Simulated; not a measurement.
# Ga3Tl3Sm3, r2SCAN: a self-consistent calculation at fixed positions

Program: an electronic-structure code (development build), plane waves with its own PAW datasets. The cell is a known structure type with other elements put in, at an estimated volume. It was generated, and needn't be a real material.

## Input

Lengths are in Å, energies in eV and positions fractional. Keys for the starting density, mixing and convergence are left out.

```yaml
crystal:
  lattice:
    - [3.954487, 6.849372, 0.0]
    - [-3.954487, 6.849372, 0.0]
    - [0.0, 0.0, 3.95145]
  atoms:
    - { symbol: Ga, position: [0.0, 0.0, 0.5] }
    - { symbol: Tl, position: [0.245, 0.755, 0.0] }
    - { symbol: Tl, position: [0.755, 0.0, 0.0] }
    - { symbol: Tl, position: [0.0, 0.245, 0.0] }
    - { symbol: Sm, position: [0.585, 0.415, 0.5] }
    - { symbol: Sm, position: [0.415, 0.0, 0.5] }
    - { symbol: Sm, position: [0.0, 0.585, 0.5] }
    - { symbol: Ga, position: [0.3333, 0.3334, 0.0] }
    - { symbol: Ga, position: [0.6667, 0.6666, 0.0] }
kpoints:
  mp_grid: { grid: [3, 3, 5], shift: [0.0, 0.0, 0.0] }
magnetization:
  spin_polarized: false
scf:
  occupations: { method: methfessel_paxton, width: 0.1838 }
hamiltonian:
  pseudopotentials: { kind: paw }
  xc: r2scan
basis:
  ecutwfc: 500
```

## Result

- Free energy: -70509.3034 eV per cell, -7834.3670 eV per atom (its zero depends on the PAW datasets)
- Energy extrapolated to zero smearing: -70509.3296 eV per cell
- Valence electrons: 126
- k-points at the start of the run: 23 (the crystal's symmetry wasn't imposed)
- Spin: not polarised

Electrons near each atom are the smooth valence density's integral over a sphere (radii in Å: Ga 1.40, Tl 1.40, Sm 1.40). The spheres may overlap, only waves up to 11 Å⁻¹ are summed, and the values aren't ionic charges.

| Atom | Electrons |
|---|---|
| Ga 1 | 12.18 |
| Tl 2 | 11.44 |
| Tl 3 | 11.45 |
| Tl 4 | 11.44 |
| Sm 5 | 13.73 |
| Sm 6 | 13.73 |
| Sm 7 | 13.73 |
| Ga 8 | 12.05 |
| Ga 9 | 12.05 |

Long-wave Fourier components of the smooth valence density, as its integral over the cell times exp(-iG·r), in electrons:

| h k l | d, Å | Re | Im |
|---|---|---|---|
| 1 0 0 | 6.849 | 2.00 | 0.00 |
| 0 1 0 | 6.849 | 1.99 | 0.00 |
| 1 1 0 | 6.849 | 2.00 | 0.00 |
| 1 -1 0 | 3.954 | 9.60 | -3.41 |
| 2 1 0 | 3.954 | 9.60 | 3.41 |
| 1 2 0 | 3.954 | 9.60 | -3.41 |
| 0 0 1 | 3.951 | 4.43 | 0.00 |
| 2 0 0 | 3.425 | 11.1 | 0.00 |
| 0 2 0 | 3.425 | 11.2 | 0.00 |
| 2 2 0 | 3.425 | 11.1 | 0.00 |
| 0 1 1 | 3.423 | -4.04 | 0.00 |
| 0 1 -1 | 3.423 | -4.05 | 0.00 |
| 1 0 1 | 3.423 | -4.03 | 0.00 |
| 1 0 -1 | 3.423 | -4.04 | 0.00 |

This state isn't known to be the ground state.
